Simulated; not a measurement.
# PrO2, PBE +U with spin-orbit coupling: a self-consistent calculation at fixed positions

Program: an electronic-structure code (development build), plane waves with its own PAW datasets. The cell is a known structure type with other elements put in, at an estimated volume. It was generated, and needn't be a real material.

## Input

Lengths are in Å, energies in eV and positions fractional. Keys for the starting density, mixing and convergence are left out.

```yaml
crystal:
  lattice:
    - [0.0, 2.72848507, 2.72848507]
    - [2.72848507, 0.0, 2.72848507]
    - [2.72848507, 2.72848507, 0.0]
  atoms:
    - { symbol: Pr, position: [0.0, 0.0, 0.0] }
    - { symbol: O, position: [0.25, 0.25, 0.25] }
    - { symbol: O, position: [0.75, 0.75, 0.75] }
kpoints:
  mp_grid: { grid: [6, 6, 6], shift: [0.0, 0.0, 0.0] }
magnetization:
  noncollinear: true
  spin_orbit: true
scf:
  occupations: { method: fermi_dirac }
hamiltonian:
  pseudopotentials: { kind: paw_fr }
  xc: pbe
  hubbard:
    projectors: all-electron-ortho-atomic
    sites: [{ species: Pr, l: f, u: 3.85, j: 0.4 }]
basis:
  ecutwfc: 420
```

## Result

- Free energy: -8078.2275 eV per cell, -2692.7425 eV per atom (its zero depends on the PAW datasets)
- Energy extrapolated to zero smearing: -8078.1817 eV per cell
- Valence electrons: 25
- k-points at the start of the run: 112 (the crystal's symmetry wasn't imposed)
- Spin: spinor wavefunctions, with every site's spin moment under 0.01 μB

Electrons near each atom are the smooth valence density's integral over a sphere (radii in Å: Pr 1.40, O 0.95). The spheres may overlap, only waves up to 11 Å⁻¹ are summed, and the values aren't ionic charges.

| Atom | Electrons |
|---|---|
| Pr 1 | 10.44 |
| O 2 | 5.67 |
| O 3 | 5.67 |

Eigenvalues of the Hubbard occupation matrices (spin and orbital together):

- Pr 1 4f: 0.03 0.03 0.03 0.03 0.03 0.03 0.04 0.04 0.06 0.06 0.16 0.16 0.65 0.65

Long-wave Fourier components of the smooth valence density, as its integral over the cell times exp(-iG·r), in electrons:

| h k l | d, Å | Re | Im |
|---|---|---|---|
| 1 1 1 | 3.151 | 5.93 | 0.00 |
| 0 0 1 | 3.151 | 5.93 | 0.00 |
| 0 1 0 | 3.151 | 5.93 | 0.00 |
| 1 0 0 | 3.151 | 5.93 | 0.00 |
| 0 1 1 | 2.728 | -3.73 | 0.00 |
| 1 0 1 | 2.728 | -3.73 | 0.00 |
| 1 1 0 | 2.728 | -3.73 | 0.00 |
| 1 2 1 | 1.929 | 7.78 | 0.00 |
| 2 1 1 | 1.929 | 7.78 | 0.00 |
| 0 1 -1 | 1.929 | 7.78 | 0.00 |
| 1 0 -1 | 1.929 | 7.78 | 0.00 |
| 1 1 2 | 1.929 | 7.78 | 0.00 |
| 1 -1 0 | 1.929 | 7.78 | 0.00 |
| 0 2 1 | 1.645 | 0.97 | 0.00 |

A later search on this cell and these settings reached a state 289 meV per atom lower, so the state above isn't the ground state. An open f shell has many self-consistent states, and a run often ends in a higher one.
